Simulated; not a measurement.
# PSi, PBE: a self-consistent calculation at fixed positions

Program: an electronic-structure code (development build), plane waves with its own PAW datasets. The cell is a known structure type with other elements put in, at an estimated volume. It was generated, and needn't be a real material.

## Input

Lengths are in Å, energies in eV and positions fractional. Keys for the starting density, mixing and convergence are left out.

```yaml
crystal:
  lattice:
    - [0.0, 2.519668, 2.519668]
    - [2.519668, 0.0, 2.519668]
    - [2.519668, 2.519668, 0.0]
  atoms:
    - { symbol: P, position: [0.25, 0.25, 0.25] }
    - { symbol: Si, position: [0.0, 0.0, 0.0] }
kpoints:
  mp_grid: { grid: [6, 6, 6], shift: [0.0, 0.0, 0.0] }
magnetization:
  spin_polarized: false
scf:
  occupations: { method: gaussian, width: 0.0332 }
  lower_state_search: "off"
hamiltonian:
  pseudopotentials: { kind: paw }
  xc: pbe
basis:
  ecutwfc: 420
```

## Result

- Free energy: -1390.8380 eV per cell, -695.4190 eV per atom (its zero depends on the PAW datasets)
- Energy extrapolated to zero smearing: -1390.8370 eV per cell
- Valence electrons: 9
- k-points at the start of the run: 16
- Spin: not polarised

Electrons near each atom are the smooth valence density's integral over a sphere (radii in Å: P 1.39, Si 1.40). The spheres may overlap, only waves up to 11 Å⁻¹ are summed, and the values aren't ionic charges.

| Atom | Electrons |
|---|---|
| P 1 | 5.19 |
| Si 2 | 4.05 |

Long-wave Fourier components of the smooth valence density, as the integral over the cell of the density times exp(-iG·r), in electrons:

| h k l | d, Å | Re | Im |
|---|---|---|---|
| 0 0 1 | 2.909 | 0.98 | -1.68 |
| 0 1 0 | 2.909 | 0.98 | -1.68 |
| 1 0 0 | 2.909 | 0.98 | -1.68 |
| 1 1 1 | 2.909 | 0.98 | 1.68 |
| 0 1 1 | 2.520 | -0.56 | 0.00 |
| 1 0 1 | 2.520 | -0.56 | 0.00 |
| 1 1 0 | 2.520 | -0.56 | 0.00 |
| 0 1 -1 | 1.782 | -0.04 | 0.00 |
| 1 0 -1 | 1.782 | -0.04 | 0.00 |
| 1 1 2 | 1.782 | -0.04 | 0.00 |
| 1 2 1 | 1.782 | -0.04 | 0.00 |
| 1 -1 0 | 1.782 | -0.04 | 0.00 |
| 2 1 1 | 1.782 | -0.04 | 0.00 |
| 0 1 2 | 1.519 | -0.25 | -0.25 |

This state isn't known to be the ground state.
